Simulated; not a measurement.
# Eu2Mn2Ga6, r2SCAN: a self-consistent calculation at fixed positions

Program: an electronic-structure code (development build), plane waves with its own PAW datasets. The cell is disordered. It was generated, and needn't be a real material.

## Input

Lengths are in Å, energies in eV and positions fractional. Keys for the starting density, mixing and convergence are left out.

```yaml
crystal:
  lattice:
    - [5.276384, 1.299059, 0.210315]
    - [0.021886, 5.916179, -0.625589]
    - [-1.534404, 1.198021, 6.719593]
  atoms:
    - { symbol: Eu, position: [0.537692, 0.793333, 0.004622] }
    - { symbol: Eu, position: [0.016361, 0.2803, 0.647099] }
    - { symbol: Mn, position: [0.277175, 0.018082, 0.333864] }
    - { symbol: Mn, position: [0.089844, 0.643462, 0.241932] }
    - { symbol: Ga, position: [0.500092, 0.320623, 0.893319] }
    - { symbol: Ga, position: [0.651694, 0.971606, 0.624212] }
    - { symbol: Ga, position: [0.776074, 0.060373, 0.296924] }
    - { symbol: Ga, position: [0.033099, 0.708237, 0.845984] }
    - { symbol: Ga, position: [0.94592, 0.308773, 0.063854] }
    - { symbol: Ga, position: [0.491972, 0.611753, 0.554227] }
kpoints:
  mp_grid: { grid: [4, 3, 3], shift: [0.0, 0.5, 0.5] }
magnetization:
  spin_polarized: false
scf:
  occupations: { method: fermi_dirac, width: 0.0629 }
  lower_state_search: standard
hamiltonian:
  pseudopotentials: { kind: paw }
  xc: r2scan
basis:
  ecutwfc: 500
```

## Result

- Free energy: -48091.4741 eV per cell, -4809.1474 eV per atom (its zero depends on the PAW datasets)
- Energy extrapolated to zero smearing: -48091.3750 eV per cell
- Valence electrons: 142
- k-points at the start of the run: 19
- Spin: not polarised

Electrons near each atom are the smooth valence density's integral over a sphere (radii in Å: Eu 1.40, Mn 1.40, Ga 1.40). The spheres may overlap, only waves up to 11 Å⁻¹ are summed, and the values aren't ionic charges.

| Atom | Electrons |
|---|---|
| Eu 1 | 14.76 |
| Eu 2 | 14.75 |
| Mn 3 | 14.28 |
| Mn 4 | 14.12 |
| Ga 5 | 12.00 |
| Ga 6 | 12.20 |
| Ga 7 | 12.11 |
| Ga 8 | 12.02 |
| Ga 9 | 12.12 |
| Ga 10 | 11.91 |

Long-wave Fourier components of the smooth valence density, as its integral over the cell times exp(-iG·r), in electrons:

| h k l | d, Å | Re | Im |
|---|---|---|---|
| 0 0 1 | 6.894 | 3.58 | -0.88 |
| 0 1 0 | 5.748 | 7.35 | 3.94 |
| 1 0 0 | 5.218 | 3.59 | 3.07 |
| 0 1 1 | 4.660 | -8.48 | -10.5 |
| 1 0 -1 | 4.513 | 11.7 | 13.0 |
| 1 1 0 | 4.455 | -4.42 | -2.65 |
| 0 1 -1 | 4.204 | -17.9 | 16.0 |
| 1 0 1 | 3.880 | -5.13 | -7.29 |
| 1 1 -1 | 3.834 | -1.00 | 8.24 |
| 1 1 1 | 3.656 | -5.51 | 1.25 |
| 1 -1 0 | 3.459 | -18.2 | 21.3 |
| 0 0 2 | 3.447 | -3.83 | -1.20 |
| 1 -1 -1 | 3.320 | -2.90 | -23.6 |
| 1 0 -2 | 3.107 | -41.9 | 14.5 |

This state isn't known to be the ground state.
